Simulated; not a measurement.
# Se2CrCu, HSE06: a self-consistent calculation at fixed positions

Program: an electronic-structure code (development build), plane waves with its own PAW datasets. The cell is strained, with displaced atoms. It was generated, and needn't be a real material.

## Input

Lengths are in Å, energies in eV and positions fractional. Keys for the starting density, mixing and convergence are left out.

```yaml
crystal:
  lattice:
    - [3.743693, 0.076473, -0.02342]
    - [-1.805618, 3.074411, -0.073491]
    - [-1.891049, 0.825914, 6.615302]
  atoms:
    - { symbol: Se, position: [0.069591, 0.029327, 0.019077] }
    - { symbol: Se, position: [0.167501, 0.863318, 0.439453] }
    - { symbol: Cr, position: [0.769573, 0.267027, 0.252604], spin: 3.0 }
    - { symbol: Cu, position: [0.334023, 0.720661, 0.802211], spin: 1.0 }
kpoints:
  mp_grid: { grid: [3, 4, 2], shift: [0, 0, 0] }
magnetization:
  spin_polarized: true
scf:
  occupations: { method: cold, width: 0.0532 }
hamiltonian:
  pseudopotentials: { kind: paw }
  xc: hse06
basis:
  ecutwfc: 420
```

## Result

The hybrid ran on the mesh above. Its free energy and density were then corrected to a 6×6×3 mesh, by adding the change that a PBE run showed between the two meshes.

- Free energy: -20943.0313 eV per cell, -5235.7578 eV per atom (its zero depends on the PAW datasets)
- Valence electrons: 65
- k-points at the start of the run: 14
- Spin: collinear
- Total spin moment of the cell: about 3.0 μB

Electrons near each atom are the smooth valence density's integral over a sphere (radii in Å: Se 1.40, Cr 1.40, Cu 1.40). The spheres may overlap, only waves up to 11 Å⁻¹ are summed, and the values aren't ionic charges. The spin moments are the program's own, from other spheres that don't overlap.

| Atom | Electrons | Spin moment, μB |
|---|---|---|
| Se 1 | 15.23 | -0.16 |
| Se 2 | 15.26 | -0.19 |
| Cr 3 | 13.33 | 3.06 |
| Cu 4 | 18.43 | -0.05 |

Long-wave Fourier components of the smooth valence density, as its integral over the cell times exp(-iG·r), in electrons:

| h k l | d, Å | Re | Im |
|---|---|---|---|
| 0 0 1 | 6.625 | 6.46 | -2.91 |
| 0 0 2 | 3.312 | -2.37 | 14.9 |
| 1 0 0 | 3.203 | 9.55 | -18.0 |
| 1 0 -1 | 3.137 | -15.1 | 11.6 |
| 1 -1 -1 | 3.101 | 23.9 | 11.1 |
| 0 1 0 | 3.095 | 14.4 | 11.4 |
| 1 -1 0 | 3.017 | -13.6 | -3.30 |
| 0 1 1 | 2.922 | -16.7 | -10.1 |
| 0 1 -1 | 2.700 | 21.9 | 0.73 |
| 1 0 1 | 2.683 | 18.3 | -10.8 |
| 1 -1 -2 | 2.638 | 23.3 | -5.22 |
| 1 0 -2 | 2.571 | 4.73 | -6.28 |
| 1 -1 1 | 2.490 | -2.76 | 7.46 |
| 0 1 2 | 2.387 | 3.10 | 1.59 |

This state isn't known to be the ground state.
